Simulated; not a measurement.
# S2Tl2, r2SCAN: a self-consistent calculation at fixed positions

Program: an electronic-structure code (development build), plane waves with its own PAW datasets. The cell is a known structure type with other elements put in, at an estimated volume. It was generated, and needn't be a real material.

## Input

Lengths are in Å, energies in eV and positions fractional. Keys for the starting density, mixing and convergence are left out.

```yaml
crystal:
  lattice:
    - [2.133908, 3.696033, 0.0]
    - [-2.133908, 3.696033, 0.0]
    - [0.0, 0.0, 5.583382]
  atoms:
    - { symbol: S, position: [0.3333, 0.3334, 0.25] }
    - { symbol: S, position: [0.6666, 0.6667, 0.75] }
    - { symbol: Tl, position: [0.0, 0.0, 0.0] }
    - { symbol: Tl, position: [0.0, 0.0, 0.5] }
kpoints:
  mp_grid: { grid: [5, 5, 3], shift: [0.0, 0.0, 0.5] }
magnetization:
  spin_polarized: false
scf:
  occupations: { method: fermi_dirac }
  lower_state_search: "off"
hamiltonian:
  pseudopotentials: { kind: paw }
  xc: r2scan
basis:
  ecutwfc: 500
```

## Result

- Free energy: -24728.0072 eV per cell, -6182.0018 eV per atom (its zero depends on the PAW datasets)
- Energy extrapolated to zero smearing: -24727.9716 eV per cell
- Valence electrons: 38
- k-points at the start of the run: 18
- Spin: not polarised

Electrons near each atom are the smooth valence density's integral over a sphere (radii in Å: S 1.32, Tl 1.40). The spheres may overlap, only waves up to 11 Å⁻¹ are summed, and the values aren't ionic charges.

| Atom | Electrons |
|---|---|
| S 1 | 5.26 |
| S 2 | 5.26 |
| Tl 3 | 11.35 |
| Tl 4 | 11.35 |

Long-wave Fourier components of the smooth valence density, as the integral over the cell of the density times exp(-iG·r), in electrons:

| h k l | d, Å | Re | Im |
|---|---|---|---|
| 0 1 0 | 3.696 | 13.1 | 0.00 |
| 1 0 0 | 3.696 | 13.1 | 0.00 |
| 1 1 0 | 3.696 | 13.1 | 0.00 |
| 0 1 1 | 3.082 | -4.78 | 0.00 |
| 0 1 -1 | 3.082 | 4.78 | 0.00 |
| 1 0 1 | 3.082 | -4.78 | 0.00 |
| 1 0 -1 | 3.082 | 4.78 | 0.00 |
| 1 1 1 | 3.082 | 4.78 | 0.00 |
| 1 1 -1 | 3.082 | -4.78 | 0.00 |
| 0 0 2 | 2.792 | 8.34 | 0.00 |
| 0 1 2 | 2.228 | 10.5 | 0.00 |
| 0 1 -2 | 2.228 | 10.5 | 0.00 |
| 1 0 2 | 2.228 | 10.5 | 0.00 |
| 1 0 -2 | 2.228 | 10.5 | 0.00 |

This state isn't known to be the ground state.
